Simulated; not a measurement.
# CaMg2Sb2, a composed functional: a self-consistent calculation at fixed positions

Program: an electronic-structure code (development build), plane waves with its own PAW datasets. The cell is a known structure type with other elements put in, at an estimated volume. It was generated, and needn't be a real material.

## Input

Lengths are in Å, energies in eV and positions fractional. Keys for the starting density, mixing and convergence are left out.

```yaml
crystal:
  lattice:
    - [2.275674, 3.941583, 0.0]
    - [-2.275674, 3.941583, 0.0]
    - [0.0, 0.0, 7.477216]
  atoms:
    - { symbol: Ca, position: [0.0, 0.0, 0.0] }
    - { symbol: Mg, position: [0.3333, 0.3334, 0.6342] }
    - { symbol: Mg, position: [0.6667, 0.6666, 0.3658] }
    - { symbol: Sb, position: [0.3333, 0.3334, 0.2507] }
    - { symbol: Sb, position: [0.6667, 0.6666, 0.7493] }
kpoints:
  mp_grid: { grid: [5, 5, 3], shift: [0.0, 0.0, 0.0] }
magnetization:
  spin_polarized: false
scf:
  occupations: { method: fermi_dirac }
  lower_state_search: "off"
hamiltonian:
  pseudopotentials: { kind: paw }
  xc: { exchange: r2scan, correlation: pbe }
basis:
  ecutwfc: 500
```

## Result

- Free energy: -18676.7126 eV per cell, -3735.3425 eV per atom (its zero depends on the PAW datasets)
- Energy extrapolated to zero smearing: -18676.7126 eV per cell
- Valence electrons: 60
- k-points at the start of the run: 24
- Spin: not polarised

Electrons near each atom are the smooth valence density's integral over a sphere (radii in Å: Ca 1.40, Mg 1.40, Sb 1.40). The spheres may overlap, only waves up to 11 Å⁻¹ are summed, and the values aren't ionic charges.

| Atom | Electrons |
|---|---|
| Ca 1 | 8.37 |
| Mg 2 | 8.95 |
| Mg 3 | 8.95 |
| Sb 4 | 13.36 |
| Sb 5 | 13.36 |

Long-wave Fourier components of the smooth valence density, as its integral over the cell times exp(-iG·r), in electrons:

| h k l | d, Å | Re | Im |
|---|---|---|---|
| 0 0 1 | 7.477 | -3.60 | 0.00 |
| 1 0 0 | 3.942 | -12.0 | 0.00 |
| 1 1 0 | 3.942 | -12.0 | 0.00 |
| 0 1 0 | 3.942 | -12.1 | 0.00 |
| 0 0 2 | 3.739 | -16.4 | 0.00 |
| 1 1 1 | 3.487 | 19.0 | 0.00 |
| 1 1 -1 | 3.487 | 3.53 | 0.00 |
| 1 0 1 | 3.487 | 3.53 | 0.00 |
| 1 0 -1 | 3.487 | 19.0 | 0.00 |
| 0 1 1 | 3.487 | 3.54 | 0.00 |
| 0 1 -1 | 3.487 | 19.0 | 0.00 |
| 1 1 2 | 2.712 | 25.5 | 0.00 |
| 1 1 -2 | 2.712 | 2.53 | 0.00 |
| 1 0 2 | 2.712 | 2.53 | 0.00 |

This state isn't known to be the ground state.
